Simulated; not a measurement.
# LaSb, r2SCAN: a self-consistent calculation at fixed positions

Program: an electronic-structure code (development build), plane waves with its own PAW datasets. The cell is a known structure type with other elements put in, at an estimated volume. It was generated, and needn't be a real material.

## Input

Lengths are in Å, energies in eV and positions fractional. Keys for the starting density, mixing and convergence are left out.

```yaml
crystal:
  lattice:
    - [0.0, 3.167259, 3.167259]
    - [3.167259, 0.0, 3.167259]
    - [3.167259, 3.167259, 0.0]
  atoms:
    - { symbol: La, position: [0.0, 0.0, 0.0] }
    - { symbol: Sb, position: [0.5, 0.5, 0.5] }
kpoints:
  mp_grid: { grid: [5, 5, 5], shift: [0.0, 0.0, 0.0] }
magnetization:
  spin_polarized: false
scf:
  occupations: { method: fermi_dirac }
  lower_state_search: "off"
hamiltonian:
  pseudopotentials: { kind: paw }
  xc: r2scan
basis:
  ecutwfc: 500
```

## Result

- Free energy: -12766.7106 eV per cell, -6383.3553 eV per atom (its zero depends on the PAW datasets)
- Energy extrapolated to zero smearing: -12766.7026 eV per cell
- Valence electrons: 26
- k-points at the start of the run: 10
- Spin: not polarised

Electrons near each atom are the smooth valence density's integral over a sphere (radii in Å: La 1.40, Sb 1.40). The spheres may overlap, only waves up to 11 Å⁻¹ are summed, and the values aren't ionic charges.

| Atom | Electrons |
|---|---|
| La 1 | 8.21 |
| Sb 2 | 13.37 |

Long-wave Fourier components of the smooth valence density, as its integral over the cell times exp(-iG·r), in electrons:

| h k l | d, Å | Re | Im |
|---|---|---|---|
| 0 1 0 | 3.657 | -5.09 | 0.00 |
| 1 0 0 | 3.657 | -5.09 | 0.00 |
| 0 0 1 | 3.657 | -5.09 | 0.00 |
| 1 1 1 | 3.657 | -5.09 | 0.00 |
| 0 1 1 | 3.167 | 13.7 | 0.00 |
| 1 0 1 | 3.167 | 13.7 | 0.00 |
| 1 1 0 | 3.167 | 13.7 | 0.00 |
| 1 -1 0 | 2.240 | 8.69 | 0.00 |
| 0 1 -1 | 2.240 | 8.69 | 0.00 |
| 1 0 -1 | 2.240 | 8.69 | 0.00 |
| 1 2 1 | 2.240 | 8.69 | 0.00 |
| 2 1 1 | 2.240 | 8.69 | 0.00 |
| 1 1 2 | 2.240 | 8.69 | 0.00 |
| 1 -1 1 | 1.910 | -4.25 | 0.00 |

This state isn't known to be the ground state.
